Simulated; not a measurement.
# Mg2S2O6, PBE: a self-consistent calculation at fixed positions

Program: an electronic-structure code (development build), plane waves with its own PAW datasets. The cell is a crystal's, with a point defect. It was generated, and needn't be a real material. It carries a charge of +1 e.

## Input

Lengths are in Å, energies in eV and positions fractional. Keys for the starting density, mixing and convergence are left out.

```yaml
crystal:
  lattice:
    - [5.386032, -0.005433, -0.096069]
    - [-2.697721, 4.53068, 0.034489]
    - [-2.782638, 1.497701, 4.81993]
  atoms:
    - { symbol: Mg, position: [0.372112, 0.646622, 0.068658] }
    - { symbol: Mg, position: [0.642073, 0.370376, 0.913975] }
    - { symbol: S, position: [0.137329, 0.858596, 0.428081] }
    - { symbol: O, position: [0.870372, 0.17308, 0.540915] }
    - { symbol: O, position: [0.557905, 0.749014, 0.729672] }
    - { symbol: S, position: [0.179454, 0.011181, 0.733326] }
    - { symbol: O, position: [0.92209, 0.42471, 0.716642] }
    - { symbol: O, position: [0.423797, 0.272315, 0.211305] }
    - { symbol: O, position: [0.806197, 0.971901, 0.258694] }
    - { symbol: O, position: [0.058161, 0.570613, 0.266293] }
kpoints:
  mp_grid: { grid: [4, 4, 4], shift: [0.5, 0.5, 0.0] }
magnetization:
  spin_polarized: true
scf:
  occupations: { method: fermi_dirac, width: 0.0125 }
hamiltonian:
  pseudopotentials: { kind: paw }
  xc: pbe
total_charge: 1
basis:
  ecutwfc: 420
```

## Result

- Free energy: -9050.2352 eV per cell, -905.0235 eV per atom (its zero depends on the PAW datasets)
- Energy extrapolated to zero smearing: -9050.2349 eV per cell
- Valence electrons: 67
- k-points at the start of the run: 32
- Spin: collinear
- Total spin moment of the cell: about 1.0 μB

Electrons near each atom are the smooth valence density's integral over a sphere (radii in Å: Mg 1.40, S 1.32, O 0.95). The spheres may overlap, only waves up to 11 Å⁻¹ are summed, and the values aren't ionic charges. The spin moments are the program's own, from other spheres that don't overlap.

| Atom | Electrons | Spin moment, μB |
|---|---|---|
| Mg 1 | 9.54 | 0.00 |
| Mg 2 | 9.36 | 0.00 |
| S 3 | 5.41 | 0.02 |
| O 4 | 5.22 | 0.31 |
| O 5 | 5.41 | 0.34 |
| S 6 | 5.49 | 0.00 |
| O 7 | 5.35 | -0.01 |
| O 8 | 5.47 | 0.06 |
| O 9 | 5.53 | 0.04 |
| O 10 | 5.44 | 0.13 |

Long-wave Fourier components of the smooth valence density, as the integral over the cell of the density times exp(-iG·r), in electrons:

| h k l | d, Å | Re | Im |
|---|---|---|---|
| 0 0 1 | 4.774 | 4.41 | -0.79 |
| 1 -1 -1 | 4.444 | -1.40 | -0.46 |
| 1 0 0 | 4.356 | -1.69 | 2.68 |
| 0 1 0 | 4.325 | -6.94 | -0.49 |
| 1 0 -1 | 3.946 | -8.67 | -0.81 |
| 1 -1 0 | 3.840 | -5.33 | 2.66 |
| 0 1 1 | 3.817 | -8.94 | -0.78 |
| 1 -1 -2 | 2.872 | -14.7 | 1.66 |
| 0 1 -1 | 2.817 | -12.8 | 3.31 |
| 1 0 1 | 2.785 | -20.4 | -3.53 |
| 2 -1 -1 | 2.692 | 7.28 | -3.08 |
| 1 -2 -1 | 2.635 | 5.18 | 2.36 |
| 1 1 0 | 2.630 | 12.3 | -0.35 |
| 1 0 -2 | 2.473 | 1.99 | -2.39 |

This state isn't known to be the ground state.
